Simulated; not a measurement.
# Mn3ZnN, r2SCAN +U: a self-consistent calculation at fixed positions

Program: an electronic-structure code (development build), plane waves with its own PAW datasets. The cell is strained, with displaced atoms. It was generated, and needn't be a real material.

## Input

Lengths are in Å, energies in eV and positions fractional. Keys for the starting density, mixing and convergence are left out.

```yaml
crystal:
  lattice:
    - [3.908267, 0.051342, 0.008314]
    - [0.051342, 4.117768, 0.080709]
    - [0.008314, 0.080709, 4.039205]
  atoms:
    - { symbol: Mn, position: [0.996865, 0.487524, 0.507545], spin: 4.5 }
    - { symbol: Mn, position: [0.531441, 0.989296, 0.467421], spin: -4.5 }
    - { symbol: Mn, position: [0.543504, 0.49365, 0.988373], spin: 4.5 }
    - { symbol: Zn, position: [0.9438, 0.990029, 0.004414] }
    - { symbol: "N", position: [0.500028, 0.47457, 0.521616] }
kpoints:
  mp_grid: { grid: [5, 5, 5], shift: [0.0, 0.5, 0.0] }
magnetization:
  spin_polarized: true
scf:
  occupations: { method: fermi_dirac, width: 0.1383 }
hamiltonian:
  pseudopotentials: { kind: paw }
  xc: r2scan
  hubbard:
    projectors: atomic
    sites: [{ species: Mn, l: d, u_eff: 4.72 }]
    double_counting: amf
basis:
  ecutwfc: 500
```

## Result

- Free energy: -15429.1150 eV per cell, -3085.8230 eV per atom (its zero depends on the PAW datasets)
- Energy extrapolated to zero smearing: -15429.0695 eV per cell
- Valence electrons: 62
- k-points at the start of the run: 63
- Spin: collinear
- Total spin moment of the cell: about 0.2 μB

Electrons near each atom are the smooth valence density's integral over a sphere (radii in Å: Mn 1.40, Zn 1.40, N 1.02). The spheres may overlap, only waves up to 11 Å⁻¹ are summed, and the values aren't ionic charges. The spin moments are the program's own, from other spheres that don't overlap.

| Atom | Electrons | Spin moment, μB |
|---|---|---|
| Mn 1 | 14.68 | 0.04 |
| Mn 2 | 14.58 | -0.22 |
| Mn 3 | 14.76 | 0.32 |
| Zn 4 | 11.38 | 0.00 |
| N 5 | 5.15 | -0.01 |

Long-wave Fourier components of the smooth valence density, as its integral over the cell times exp(-iG·r), in electrons:

| h k l | d, Å | Re | Im |
|---|---|---|---|
| 0 1 0 | 4.114 | -6.31 | -0.65 |
| 0 0 1 | 4.037 | -6.02 | -0.72 |
| 1 0 0 | 3.907 | -6.25 | 9.15 |
| 0 1 1 | 2.940 | 1.84 | -3.26 |
| 1 1 0 | 2.870 | 0.56 | 1.85 |
| 0 1 -1 | 2.826 | 1.08 | 4.70 |
| 1 0 1 | 2.812 | 1.13 | 4.52 |
| 1 0 -1 | 2.803 | 0.62 | 2.30 |
| 1 -1 0 | 2.798 | 0.86 | 1.95 |
| 1 1 1 | 2.373 | 30.2 | 2.36 |
| 1 -1 -1 | 2.326 | 28.5 | -5.00 |
| 1 1 -1 | 2.307 | 28.7 | -1.93 |
| 1 -1 1 | 2.274 | 29.6 | -0.86 |
| 0 2 0 | 2.057 | 31.7 | 4.39 |

A later search on this cell and these settings reached a state 27 meV per atom lower, so the state above isn't the ground state.
